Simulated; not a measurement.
# Be4Fe2, PBEsol with spin-orbit coupling: a self-consistent calculation at fixed positions

Program: an electronic-structure code (development build), plane waves with its own PAW datasets. The cell is a known structure type with other elements put in, at an estimated volume. It was generated, and needn't be a real material.

## Input

Lengths are in Å, energies in eV and positions fractional. Keys for the starting density, mixing and convergence are left out.

```yaml
crystal:
  lattice:
    - [0.0, 0.0, 4.129798]
    - [2.535657, -2.535657, 2.064899]
    - [2.535657, 2.535657, -2.064899]
  atoms:
    - { symbol: Be, position: [0.6603, 0.5, 0.8206] }
    - { symbol: Be, position: [0.1603, 0.1794, 0.5] }
    - { symbol: Be, position: [0.3397, 0.5, 0.1794] }
    - { symbol: Be, position: [0.8397, 0.8206, 0.5] }
    - { symbol: Fe, position: [0.25, 0.0, 0.0], spin: 4, spin_axis: [0.61278, 0.61278, -0.49901] }
    - { symbol: Fe, position: [0.75, 0.0, 0.0], spin: -4, spin_axis: [0.61278, 0.61278, -0.49901] }
kpoints:
  mp_grid: { grid: [6, 5, 5], shift: [0.5, 0.0, 0.0] }
magnetization:
  noncollinear: true
  spin_orbit: true
scf:
  occupations: { method: fermi_dirac, width: 0.0165 }
hamiltonian:
  pseudopotentials: { kind: paw_fr }
  xc: pbesol
basis:
  ecutwfc: 420
```

## Result

- Free energy: -9257.1628 eV per cell, -1542.8605 eV per atom (its zero depends on the PAW datasets)
- Energy extrapolated to zero smearing: -9257.1607 eV per cell
- Valence electrons: 40
- k-points at the start of the run: 150
- Spin: spinor wavefunctions, with every site's spin moment under 0.01 μB

Electrons near each atom are the smooth valence density's integral over a sphere (radii in Å: Be 1.31, Fe 1.40). The spheres may overlap, only waves up to 11 Å⁻¹ are summed, and the values aren't ionic charges.

| Atom | Electrons |
|---|---|
| Be 1 | 2.44 |
| Be 2 | 2.44 |
| Be 3 | 2.44 |
| Be 4 | 2.44 |
| Fe 5 | 17.12 |
| Fe 6 | 17.12 |

Long-wave Fourier components of the smooth valence density, as its integral over the cell times exp(-iG·r), in electrons:

| h k l | d, Å | Re | Im |
|---|---|---|---|
| 0 0 1 | 3.586 | 24.3 | 0.00 |
| 0 1 0 | 3.586 | 24.3 | 0.00 |
| 0 1 1 | 2.536 | 19.8 | 0.00 |
| 0 1 -1 | 2.536 | 19.8 | 0.00 |
| 2 1 -1 | 2.065 | -16.9 | 0.00 |
| 1 0 1 | 1.988 | -0.14 | 0.00 |
| 1 0 -2 | 1.988 | 0.14 | 0.00 |
| 1 1 1 | 1.988 | 0.14 | 0.00 |
| 1 1 -2 | 1.988 | -0.14 | 0.00 |
| 1 2 0 | 1.988 | -0.14 | 0.00 |
| 1 2 -1 | 1.988 | 0.14 | 0.00 |
| 1 -1 0 | 1.988 | 0.14 | 0.00 |
| 1 -1 -1 | 1.988 | -0.14 | 0.00 |
| 0 0 2 | 1.793 | 14.6 | 0.00 |

This state isn't known to be the ground state.
